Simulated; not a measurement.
# KErS2, PBE +U with spin-orbit coupling: a self-consistent calculation at fixed positions

Program: an electronic-structure code (development build), plane waves with its own PAW datasets. The cell is strained, with displaced atoms. It was generated, and needn't be a real material.

## Input

Lengths are in Å, energies in eV and positions fractional. Keys for the starting density, mixing and convergence are left out.

```yaml
crystal:
  lattice:
    - [1.968899, -3.444389, -0.02335]
    - [-2.086595, 1.129383, 7.534369]
    - [-2.115802, -3.529203, 0.014307]
  atoms:
    - { symbol: K, position: [0.036244, 0.018539, 0.985867] }
    - { symbol: Er, position: [0.012913, 0.480321, 0.503448], spin: 3, spin_axis: [-0.51419, -0.85767, 0.00348] }
    - { symbol: S, position: [0.373797, 0.711011, 0.822136] }
    - { symbol: S, position: [0.594698, 0.338833, 0.224522] }
kpoints:
  mp_grid: { grid: [6, 3, 5], shift: [0.5, 0.5, 0.5] }
magnetization:
  noncollinear: true
  spin_orbit: true
scf:
  occupations: { method: fermi_dirac, width: 0.0374 }
hamiltonian:
  pseudopotentials: { kind: paw_fr }
  xc: pbe
  hubbard:
    sites: [{ species: Er, l: f, u_eff: 4.08 }]
    projectors: all-electron-ortho-atomic
basis:
  ecutwfc: 420
```

## Result

- Free energy: -15449.3639 eV per cell, -3862.3410 eV per atom (its zero depends on the PAW datasets)
- Energy extrapolated to zero smearing: -15449.3639 eV per cell
- Valence electrons: 43
- k-points at the start of the run: 90
- Spin: spinor wavefunctions
- Total spin moment of the cell: about (-1.0, -0.3, -2.5) μB

Electrons near each atom are the smooth valence density's integral over a sphere (radii in Å: K 1.40, Er 1.40, S 1.32). The spheres may overlap, only waves up to 11 Å⁻¹ are summed, and the values aren't ionic charges. The spin moments are the program's own, under a smooth weight round each atom that overlaps its neighbours', so an atom can show some of a neighbour's spin and they needn't add up to the total.

| Atom | Electrons | Spin moment (x, y, z), μB |
|---|---|---|
| K 1 | 7.84 | 0.00, 0.00, 0.00 |
| Er 2 | 19.87 | -0.96, -0.33, -2.34 |
| S 3 | 5.30 | 0.00, 0.00, -0.01 |
| S 4 | 5.53 | -0.01, 0.00, -0.01 |

Eigenvalues of the Hubbard occupation matrices (spin and orbital together):

- Er 2 4f: 0.01 0.02 0.05 1.00 1.00 1.00 1.00 1.00 1.00 1.00 1.00 1.00 1.00 1.00

Long-wave Fourier components of the smooth valence density, as its integral over the cell times exp(-iG·r), in electrons:

| h k l | d, Å | Re | Im |
|---|---|---|---|
| 0 1 0 | 7.513 | -16.3 | -2.61 |
| 0 2 0 | 3.756 | 16.6 | 4.20 |
| 0 0 1 | 3.535 | -7.96 | 0.52 |
| 1 0 1 | 3.442 | -7.31 | 0.71 |
| 0 1 1 | 3.433 | 14.8 | 3.41 |
| 1 -1 0 | 3.428 | -11.4 | 2.03 |
| 1 -1 1 | 3.332 | 14.1 | -4.23 |
| 1 0 0 | 3.291 | 15.7 | -2.96 |
| 0 1 -1 | 3.007 | 23.3 | 0.99 |
| 1 -2 0 | 2.971 | 23.4 | -2.46 |
| 1 1 1 | 2.959 | 22.7 | -1.76 |
| 0 2 1 | 2.828 | -6.66 | -4.80 |
| 1 -2 1 | 2.761 | -6.33 | 5.59 |
| 1 1 0 | 2.722 | -5.21 | -2.32 |

This state isn't known to be the ground state. An open f shell has many self-consistent states, and a run often ends in a higher one.
